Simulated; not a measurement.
# Se2Cu3Cl2S6, PBE: a self-consistent calculation at fixed positions

Program: an electronic-structure code (development build), plane waves with its own PAW datasets. The cell is a slab in vacuum. It was generated, and needn't be a real material.

## Input

Lengths are in Å, energies in eV and positions fractional. Keys for the starting density, mixing and convergence are left out.

```yaml
crystal:
  lattice:
    - [6.054608, 0.0, 0.0]
    - [2.376465, 8.115666, 0.0]
    - [0.0, 0.0, 22.36189835]
  atoms:
    - { symbol: Se, position: [0.861715, 0.74296, 0.39040288] }
    - { symbol: Se, position: [0.266328, 0.322111, 0.46975422] }
    - { symbol: Cu, position: [0.05741, 0.024717, 0.43247378] }
    - { symbol: Cu, position: [0.62183, 0.91412, 0.533898] }
    - { symbol: Cu, position: [0.802025, 0.303239, 0.57049564] }
    - { symbol: Cl, position: [0.430909, 0.705689, 0.5039975] }
    - { symbol: Cl, position: [0.973385, 0.511481, 0.60598773] }
    - { symbol: S, position: [0.378448, 0.993876, 0.60959712] }
    - { symbol: S, position: [0.294329, 0.164999, 0.40119291] }
    - { symbol: S, position: [0.024162, 0.216373, 0.49403898] }
    - { symbol: S, position: [0.839081, 0.890477, 0.45292414] }
    - { symbol: S, position: [0.52862, 0.217487, 0.51603633] }
    - { symbol: S, position: [0.89552, 0.993321, 0.5900748] }
kpoints:
  mp_grid: { grid: [3, 3, 1], shift: [0.0, 0.0, 0.0] }
magnetization:
  spin_polarized: false
scf:
  occupations: { method: fermi_dirac }
hamiltonian:
  pseudopotentials: { kind: paw }
  xc: pbe
basis:
  ecutwfc: 420
efield:
  axis: 3
  dipole_correction: true
```

## Result

- Free energy: -38377.2521 eV per cell, -2952.0963 eV per atom (its zero depends on the PAW datasets)
- Energy extrapolated to zero smearing: -38377.0488 eV per cell
- Valence electrons: 139
- k-points at the start of the run: 5
- Spin: not polarised

Electrons near each atom are the smooth valence density's integral over a sphere (radii in Å: Se 1.40, Cu 1.40, Cl 1.28, S 1.32). The spheres may overlap, only waves up to 11 Å⁻¹ are summed, and the values aren't ionic charges.

| Atom | Electrons |
|---|---|
| Se 1 | 15.40 |
| Se 2 | 16.21 |
| Cu 3 | 19.07 |
| Cu 4 | 18.73 |
| Cu 5 | 18.45 |
| Cl 6 | 6.11 |
| Cl 7 | 6.09 |
| S 8 | 4.93 |
| S 9 | 5.63 |
| S 10 | 5.85 |
| S 11 | 6.11 |
| S 12 | 5.82 |
| S 13 | 5.00 |

Long-wave Fourier components of the smooth valence density, as its integral over the cell times exp(-iG·r), in electrons:

| h k l | d, Å | Re | Im |
|---|---|---|---|
| 0 0 1 | 22.362 | -125 | -2.05 |
| 0 0 2 | 11.181 | 87.4 | 2.98 |
| 0 1 0 | 8.116 | 31.7 | -13.5 |
| 0 1 1 | 7.629 | -20.0 | 8.84 |
| 0 1 -1 | 7.629 | -38.1 | 19.8 |
| 0 0 3 | 7.454 | -41.9 | -2.10 |
| 0 1 2 | 6.568 | 8.17 | -6.19 |
| 0 1 -2 | 6.568 | 35.5 | -25.1 |
| 1 0 0 | 5.811 | 19.0 | 16.8 |
| 1 0 1 | 5.624 | -23.7 | -23.8 |
| 1 0 -1 | 5.624 | -4.80 | -4.31 |
| 0 0 4 | 5.590 | 3.20 | -0.42 |
| 1 1 0 | 5.515 | -17.7 | -1.31 |
| 0 1 3 | 5.490 | -0.62 | 4.55 |

This state isn't known to be the ground state.
